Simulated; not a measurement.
# Ca8In4, PBE: a self-consistent calculation at fixed positions

Program: an electronic-structure code (development build), plane waves with its own PAW datasets. The cell is strained, with displaced atoms. It was generated, and needn't be a real material.

## Input

Lengths are in Å, energies in eV and positions fractional. Keys for the starting density, mixing and convergence are left out.

```yaml
crystal:
  lattice:
    - [7.126113, -0.074608, 0.01668]
    - [-0.055085, 5.274655, 0.122668]
    - [0.022905, 0.228149, 9.956038]
  atoms:
    - { symbol: Ca, position: [0.033971, 0.254086, 0.705947] }
    - { symbol: Ca, position: [0.464493, 0.756972, 0.206591] }
    - { symbol: Ca, position: [0.537646, 0.246789, 0.804975] }
    - { symbol: Ca, position: [0.957936, 0.757098, 0.293589] }
    - { symbol: In, position: [0.224986, 0.248643, 0.380062] }
    - { symbol: In, position: [0.279621, 0.750418, 0.880233] }
    - { symbol: In, position: [0.729272, 0.255762, 0.118406] }
    - { symbol: In, position: [0.777918, 0.760254, 0.604276] }
    - { symbol: Ca, position: [0.177701, 0.251582, 0.067575] }
    - { symbol: Ca, position: [0.328453, 0.75624, 0.562394] }
    - { symbol: Ca, position: [0.673791, 0.239101, 0.431158] }
    - { symbol: Ca, position: [0.828506, 0.751521, 0.931405] }
kpoints:
  mp_grid: { grid: [3, 4, 2], shift: [0.5, 0.5, 0.0] }
magnetization:
  spin_polarized: false
scf:
  occupations: { method: fermi_dirac }
  lower_state_search: "off"
hamiltonian:
  pseudopotentials: { kind: paw }
  xc: pbe
basis:
  ecutwfc: 420
```

## Result

- Free energy: -36930.7806 eV per cell, -3077.5650 eV per atom (its zero depends on the PAW datasets)
- Energy extrapolated to zero smearing: -36930.6277 eV per cell
- Valence electrons: 132
- k-points at the start of the run: 12
- Spin: not polarised

Electrons near each atom are the smooth valence density's integral over a sphere (radii in Å: Ca 1.40, In 1.40). The spheres may overlap, only waves up to 11 Å⁻¹ are summed, and the values aren't ionic charges.

| Atom | Electrons |
|---|---|
| Ca 1 | 8.38 |
| Ca 2 | 8.39 |
| Ca 3 | 8.39 |
| Ca 4 | 8.40 |
| In 5 | 11.49 |
| In 6 | 11.50 |
| In 7 | 11.50 |
| In 8 | 11.49 |
| Ca 9 | 8.43 |
| Ca 10 | 8.42 |
| Ca 11 | 8.44 |
| Ca 12 | 8.42 |

Long-wave Fourier components of the smooth valence density, as its integral over the cell times exp(-iG·r), in electrons:

| h k l | d, Å | Re | Im |
|---|---|---|---|
| 0 0 1 | 9.948 | -0.21 | -1.35 |
| 1 0 0 | 7.125 | -0.04 | 0.52 |
| 1 0 1 | 5.807 | -0.03 | -0.48 |
| 1 0 -1 | 5.778 | -1.41 | -0.66 |
| 0 1 0 | 5.270 | 1.93 | -0.01 |
| 0 0 2 | 4.974 | -0.15 | 1.71 |
| 0 1 1 | 4.748 | -12.3 | -1.46 |
| 0 1 -1 | 4.570 | 9.13 | -1.22 |
| 1 -1 0 | 4.280 | -0.35 | 0.89 |
| 1 1 0 | 4.195 | -0.70 | 0.23 |
| 1 0 2 | 4.089 | 15.0 | -0.13 |
| 1 0 -2 | 4.068 | -15.9 | 2.69 |
| 1 -1 -1 | 3.982 | -6.77 | 0.08 |
| 1 1 1 | 3.922 | 7.04 | 0.14 |

This state isn't known to be the ground state.
